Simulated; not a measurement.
# Bi2K6, a composed functional: a self-consistent calculation at fixed positions

Program: an electronic-structure code (development build), plane waves with its own PAW datasets. The cell is a known structure type with other elements put in, at an estimated volume. It was generated, and needn't be a real material.

## Input

Lengths are in Å, energies in eV and positions fractional. Keys for the starting density, mixing and convergence are left out.

```yaml
crystal:
  lattice:
    - [3.028031, 5.244701, 0.0]
    - [-3.028031, 5.244701, 0.0]
    - [0.0, 0.0, 10.748129]
  atoms:
    - { symbol: Bi, position: [0.3333, 0.3334, 0.25] }
    - { symbol: Bi, position: [0.6666, 0.6667, 0.75] }
    - { symbol: K, position: [0.0, 0.0, 0.25] }
    - { symbol: K, position: [0.0, 0.0, 0.75] }
    - { symbol: K, position: [0.3333, 0.3334, 0.583] }
    - { symbol: K, position: [0.6666, 0.6667, 0.083] }
    - { symbol: K, position: [0.3333, 0.3334, 0.917] }
    - { symbol: K, position: [0.6667, 0.6667, 0.417] }
kpoints:
  mp_grid: { grid: [4, 4, 2], shift: [0.0, 0.0, 0.5] }
magnetization:
  spin_polarized: false
scf:
  occupations: { method: fermi_dirac }
  lower_state_search: "off"
hamiltonian:
  pseudopotentials: { kind: paw }
  xc: { exchange: slater, correlation: lda }
basis:
  ecutwfc: 420
```

## Result

- Free energy: -33152.7193 eV per cell, -4144.0899 eV per atom (its zero depends on the PAW datasets)
- Energy extrapolated to zero smearing: -33152.7104 eV per cell
- Valence electrons: 84
- k-points at the start of the run: 16
- Spin: not polarised

Electrons near each atom are the smooth valence density's integral over a sphere (radii in Å: Bi 1.40, K 1.40). The spheres may overlap, only waves up to 11 Å⁻¹ are summed, and the values aren't ionic charges.

| Atom | Electrons |
|---|---|
| Bi 1 | 12.92 |
| Bi 2 | 12.92 |
| K 3 | 7.85 |
| K 4 | 7.85 |
| K 5 | 7.83 |
| K 6 | 7.83 |
| K 7 | 7.83 |
| K 8 | 7.83 |

Long-wave Fourier components of the smooth valence density, as its integral over the cell times exp(-iG·r), in electrons:

| h k l | d, Å | Re | Im |
|---|---|---|---|
| 0 0 2 | 5.374 | -24.7 | 0.00 |
| 0 1 0 | 5.245 | -12.3 | 0.01 |
| 1 0 0 | 5.245 | -12.3 | -0.01 |
| 1 1 0 | 5.245 | -12.3 | 0.00 |
| 0 1 1 | 4.713 | -8.29 | 0.00 |
| 0 1 -1 | 4.713 | 8.29 | 0.00 |
| 1 0 1 | 4.713 | -8.29 | -0.01 |
| 1 0 -1 | 4.713 | 8.29 | 0.00 |
| 1 1 1 | 4.713 | 8.29 | 0.00 |
| 1 1 -1 | 4.713 | -8.29 | 0.00 |
| 0 1 2 | 3.753 | -8.23 | 0.00 |
| 0 1 -2 | 3.753 | -8.23 | 0.00 |
| 1 0 2 | 3.753 | -8.23 | 0.00 |
| 1 0 -2 | 3.753 | -8.23 | 0.00 |

This state isn't known to be the ground state.
